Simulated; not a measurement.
# Cu2Al2S4, r2SCAN: a self-consistent calculation at fixed positions

Program: an electronic-structure code (development build), plane waves with its own PAW datasets. The cell is strained, with displaced atoms. It was generated, and needn't be a real material.

## Input

Lengths are in Å, energies in eV and positions fractional. Keys for the starting density, mixing and convergence are left out.

```yaml
crystal:
  lattice:
    - [-0.01126, 5.220163, -0.003228]
    - [5.225992, -0.01126, 0.012563]
    - [2.595065, 2.607612, -5.118369]
  atoms:
    - { symbol: Cu, position: [0.042141, 0.046679, 0.96632] }
    - { symbol: Cu, position: [0.75275, 0.187009, 0.51618] }
    - { symbol: Al, position: [0.477076, 0.521351, 0.002438] }
    - { symbol: Al, position: [0.23668, 0.765595, 0.524771] }
    - { symbol: S, position: [0.38608, 0.437099, 0.741089] }
    - { symbol: S, position: [0.578255, 0.118456, 0.267082] }
    - { symbol: S, position: [0.852169, 0.897897, 0.736703] }
    - { symbol: S, position: [0.140234, 0.628919, 0.264277] }
kpoints:
  mp_grid: { grid: [4, 4, 4], shift: [0.0, 0.5, 0.0] }
magnetization:
  spin_polarized: false
scf:
  occupations: { method: gaussian, width: 0.0949 }
  lower_state_search: "off"
hamiltonian:
  pseudopotentials: { kind: paw }
  xc: r2scan
basis:
  ecutwfc: 500
```

## Result

- Free energy: -17972.2425 eV per cell, -2246.5303 eV per atom (its zero depends on the PAW datasets)
- Energy extrapolated to zero smearing: -17972.2425 eV per cell
- Valence electrons: 68
- k-points at the start of the run: 32
- Spin: not polarised

Electrons near each atom are the smooth valence density's integral over a sphere (radii in Å: Cu 1.40, Al 1.40, S 1.32). The spheres may overlap, only waves up to 11 Å⁻¹ are summed, and the values aren't ionic charges.

| Atom | Electrons |
|---|---|
| Cu 1 | 18.54 |
| Cu 2 | 19.20 |
| Al 3 | 2.81 |
| Al 4 | 2.94 |
| S 5 | 5.76 |
| S 6 | 5.65 |
| S 7 | 6.18 |
| S 8 | 5.61 |

Long-wave Fourier components of the smooth valence density, as the integral over the cell of the density times exp(-iG·r), in electrons:

| h k l | d, Å | Re | Im |
|---|---|---|---|
| 0 0 1 | 5.123 | -1.81 | 5.56 |
| 0 1 0 | 4.664 | 21.0 | -17.6 |
| 1 0 1 | 4.654 | 11.7 | -16.0 |
| 1 0 0 | 4.649 | 13.5 | 10.1 |
| 0 1 1 | 4.646 | 9.29 | 12.7 |
| 1 -1 0 | 3.701 | 1.15 | 8.45 |
| 1 1 1 | 3.685 | -0.17 | -8.35 |
| 1 -1 1 | 3.006 | 25.8 | 6.75 |
| 1 1 0 | 2.995 | 27.4 | 7.90 |
| 1 -1 -1 | 2.994 | 31.3 | -17.3 |
| 1 1 2 | 2.988 | 28.7 | -9.91 |
| 0 1 -1 | 2.865 | 5.63 | 5.69 |
| 1 0 2 | 2.860 | 18.1 | 15.9 |
| 1 0 -1 | 2.856 | 14.7 | -20.8 |

This state isn't known to be the ground state.
